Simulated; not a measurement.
# O8Cu4Zn2, PBE +U: a self-consistent calculation at fixed positions

Program: an electronic-structure code (development build), plane waves with its own PAW datasets. The cell is a known structure type with other elements put in, at an estimated volume. It was generated, and needn't be a real material.

## Input

Lengths are in Å, energies in eV and positions fractional. Keys for the starting density, mixing and convergence are left out.

```yaml
crystal:
  lattice:
    - [0.0, 4.20917293, 4.20917293]
    - [4.20917293, 0.0, 4.20917293]
    - [4.20917293, 4.20917293, 0.0]
  atoms:
    - { symbol: O, position: [0.375, 0.375, 0.375] }
    - { symbol: O, position: [0.375, 0.875, 0.875] }
    - { symbol: O, position: [0.375, 0.375, 0.875] }
    - { symbol: O, position: [0.875, 0.375, 0.875] }
    - { symbol: O, position: [0.875, 0.375, 0.375] }
    - { symbol: O, position: [0.875, 0.875, 0.875] }
    - { symbol: O, position: [0.375, 0.875, 0.375] }
    - { symbol: O, position: [0.875, 0.875, 0.375] }
    - { symbol: Cu, position: [0.625, 0.625, 0.625], spin: 1.0 }
    - { symbol: Cu, position: [0.125, 0.625, 0.625], spin: 1.0 }
    - { symbol: Cu, position: [0.625, 0.625, 0.125], spin: 1.0 }
    - { symbol: Cu, position: [0.625, 0.125, 0.625], spin: 1.0 }
    - { symbol: Zn, position: [0.0, 0.0, 0.0] }
    - { symbol: Zn, position: [0.25, 0.25, 0.25] }
kpoints:
  mp_grid: { grid: [4, 4, 4], shift: [0.0, 0.0, 0.0] }
magnetization:
  spin_polarized: true
scf:
  occupations: { method: fermi_dirac }
hamiltonian:
  pseudopotentials: { kind: paw }
  xc: pbe
  hubbard:
    projectors: all-electron-ortho-atomic
    sites: [{ species: Cu, l: d, u: 2.09, j: 0.6 }]
basis:
  ecutwfc: 420
```

## Result

- Free energy: -37664.3370 eV per cell, -2690.3098 eV per atom (its zero depends on the PAW datasets)
- Energy extrapolated to zero smearing: -37664.2396 eV per cell
- Valence electrons: 148
- k-points at the start of the run: 8
- Spin: collinear
- Total spin moment of the cell: about 7.2 μB

Electrons near each atom are the smooth valence density's integral over a sphere (radii in Å: O 0.95, Cu 1.40, Zn 1.40). The spheres may overlap, only waves up to 11 Å⁻¹ are summed, and the values aren't ionic charges. The spin moments are the program's own, from other spheres that don't overlap.

| Atom | Electrons | Spin moment, μB |
|---|---|---|
| O 1 | 5.59 | 0.42 |
| O 2 | 5.59 | 0.42 |
| O 3 | 5.59 | 0.42 |
| O 4 | 5.59 | 0.42 |
| O 5 | 5.59 | 0.42 |
| O 6 | 5.59 | 0.42 |
| O 7 | 5.59 | 0.42 |
| O 8 | 5.59 | 0.42 |
| Cu 9 | 18.53 | 0.79 |
| Cu 10 | 18.53 | 0.79 |
| Cu 11 | 18.53 | 0.79 |
| Cu 12 | 18.53 | 0.79 |
| Zn 13 | 12.73 | 0.12 |
| Zn 14 | 12.73 | 0.12 |

Long-wave Fourier components of the smooth valence density, as its integral over the cell times exp(-iG·r), in electrons:

| h k l | d, Å | Re | Im |
|---|---|---|---|
| 0 0 1 | 4.860 | -13.6 | 13.6 |
| 0 1 0 | 4.860 | -13.6 | 13.6 |
| 1 0 0 | 4.860 | -13.6 | 13.6 |
| 1 1 1 | 4.860 | -13.6 | -13.6 |
| 0 1 -1 | 2.976 | 16.6 | 0.00 |
| 1 0 -1 | 2.976 | 16.6 | 0.00 |
| 1 1 2 | 2.976 | 16.6 | 0.00 |
| 1 -1 0 | 2.976 | 16.6 | 0.00 |
| 1 2 1 | 2.976 | 16.6 | 0.00 |
| 2 1 1 | 2.976 | 16.6 | 0.00 |
| 0 1 2 | 2.538 | 26.4 | 26.4 |
| 0 2 1 | 2.538 | 26.4 | 26.4 |
| 1 0 2 | 2.538 | 26.4 | 26.4 |
| 1 1 -1 | 2.538 | 26.4 | -26.4 |

This state isn't known to be the ground state.
